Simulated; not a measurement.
# Os4Hf4, r2SCAN: a self-consistent calculation at fixed positions

Program: an electronic-structure code (development build), plane waves with its own PAW datasets. The cell is a slab in vacuum. It was generated, and needn't be a real material.

## Input

Lengths are in Å, energies in eV and positions fractional. Keys for the starting density, mixing and convergence are left out.

```yaml
crystal:
  lattice:
    - [3.248224, 0.0, 0.0]
    - [0.039228, -3.340747, 0.0]
    - [0.0, 0.0, 28.49607244]
  atoms:
    - { symbol: Os, position: [0.50663, 0.553757, 0.3531608] }
    - { symbol: Os, position: [0.415965, 0.566075, 0.46799626] }
    - { symbol: Os, position: [0.428157, 0.611959, 0.57387162] }
    - { symbol: Os, position: [0.460317, 0.628032, 0.70171328] }
    - { symbol: Hf, position: [0.953321, 0.996031, 0.29828672] }
    - { symbol: Hf, position: [0.947109, 0.063442, 0.40878408] }
    - { symbol: Hf, position: [0.933371, 0.041886, 0.51667474] }
    - { symbol: Hf, position: [0.966455, 0.087326, 0.63791375] }
kpoints:
  mp_grid: { grid: [6, 5, 1], shift: [0.0, 0.0, 0.0] }
magnetization:
  spin_polarized: false
scf:
  occupations: { method: fermi_dirac, width: 0.0418 }
  lower_state_search: "off"
hamiltonian:
  pseudopotentials: { kind: paw }
  xc: r2scan
efield:
  axis: 3
  dipole_correction: true
  amplitude: -0.114
basis:
  ecutwfc: 500
```

## Result

- Free energy: -108521.9440 eV per cell, -13565.2430 eV per atom (its zero depends on the PAW datasets)
- Energy extrapolated to zero smearing: -108521.9247 eV per cell
- Valence electrons: 168
- k-points at the start of the run: 16
- Spin: not polarised

Electrons near each atom are the smooth valence density's integral over a sphere (radii in Å: Os 1.40, Hf 1.40). The spheres may overlap, only waves up to 11 Å⁻¹ are summed, and the values aren't ionic charges.

| Atom | Electrons |
|---|---|
| Os 1 | 14.99 |
| Os 2 | 15.05 |
| Os 3 | 14.83 |
| Os 4 | 14.44 |
| Hf 5 | 23.96 |
| Hf 6 | 24.17 |
| Hf 7 | 24.32 |
| Hf 8 | 23.87 |

Long-wave Fourier components of the smooth valence density, as its integral over the cell times exp(-iG·r), in electrons:

| h k l | d, Å | Re | Im |
|---|---|---|---|
| 0 0 1 | 28.496 | -116 | -9.83 |
| 0 0 2 | 14.248 | 17.0 | 7.01 |
| 0 0 3 | 9.499 | 31.7 | 2.62 |
| 0 0 4 | 7.124 | -9.66 | -4.00 |
| 0 0 5 | 5.699 | -22.4 | -4.42 |
| 0 0 6 | 4.749 | 17.6 | 7.50 |
| 0 0 7 | 4.071 | 3.51 | 5.54 |
| 0 0 8 | 3.562 | -1.80 | -24.8 |
| 0 1 0 | 3.341 | 35.9 | 0.00 |
| 0 1 1 | 3.318 | -26.1 | -10.5 |
| 0 1 -1 | 3.318 | -22.3 | 16.3 |
| 0 1 2 | 3.252 | 2.44 | -1.42 |
| 0 1 -2 | 3.252 | 1.84 | -9.69 |
| 1 0 0 | 3.248 | 32.6 | 11.3 |

This state isn't known to be the ground state.
